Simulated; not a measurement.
# TiS2Li, PBE: a self-consistent calculation at fixed positions

Program: an electronic-structure code (development build), plane waves with its own PAW datasets. The cell matches entry 1508368 of the Crystallography Open Database, at 1.004 times its volume per atom.

## Input

Lengths are in Å, energies in eV and positions fractional. Keys for the starting density, mixing and convergence are left out.

```yaml
crystal:
  lattice:
    - [3.412364, 0.0, 0.0]
    - [-1.706182, 2.955196, 0.0]
    - [0.0, 0.0, 5.706365]
  atoms:
    - { symbol: Ti, position: [0.0, 0.0, 0.0] }
    - { symbol: S, position: [0.3333, 0.6667, 0.25] }
    - { symbol: S, position: [0.6667, 0.3333, 0.75] }
    - { symbol: Li, position: [0.0, 0.0, 0.5] }
kpoints:
  mp_grid: { grid: [6, 6, 3], shift: [0.0, 0.0, 0.5] }
magnetization:
  spin_polarized: false
scf:
  occupations: { method: fermi_dirac }
  lower_state_search: "off"
hamiltonian:
  pseudopotentials: { kind: paw }
  xc: pbe
basis:
  ecutwfc: 420
```

## Result

- Free energy: -4514.0943 eV per cell, -1128.5236 eV per atom (its zero depends on the PAW datasets)
- Energy extrapolated to zero smearing: -4514.0561 eV per cell
- Valence electrons: 27
- k-points at the start of the run: 34
- Spin: not polarised

Electrons near each atom are the smooth valence density's integral over a sphere (radii in Å: Ti 1.40, S 1.32, Li 1.40). The spheres may overlap, only waves up to 11 Å⁻¹ are summed, and the values aren't ionic charges.

| Atom | Electrons |
|---|---|
| Ti 1 | 11.17 |
| S 2 | 5.54 |
| S 3 | 5.54 |
| Li 4 | 3.23 |

Long-wave Fourier components of the smooth valence density, as its integral over the cell times exp(-iG·r), in electrons:

| h k l | d, Å | Re | Im |
|---|---|---|---|
| 0 0 1 | 5.706 | 7.65 | 0.00 |
| 1 0 0 | 2.955 | 6.47 | 0.00 |
| 0 1 0 | 2.955 | 6.47 | 0.00 |
| 1 -1 0 | 2.955 | 6.47 | 0.00 |
| 0 0 2 | 2.853 | 3.87 | 0.00 |
| 1 0 1 | 2.624 | 1.21 | 0.00 |
| 1 0 -1 | 2.624 | 8.27 | 0.00 |
| 0 1 1 | 2.624 | 8.27 | 0.00 |
| 0 1 -1 | 2.624 | 1.21 | 0.00 |
| 1 -1 1 | 2.624 | 8.27 | 0.00 |
| 1 -1 -1 | 2.624 | 1.21 | 0.00 |
| 1 0 2 | 2.053 | 7.32 | 0.00 |
| 1 0 -2 | 2.053 | 7.40 | 0.00 |
| 0 1 2 | 2.053 | 7.40 | 0.00 |

This state isn't known to be the ground state.
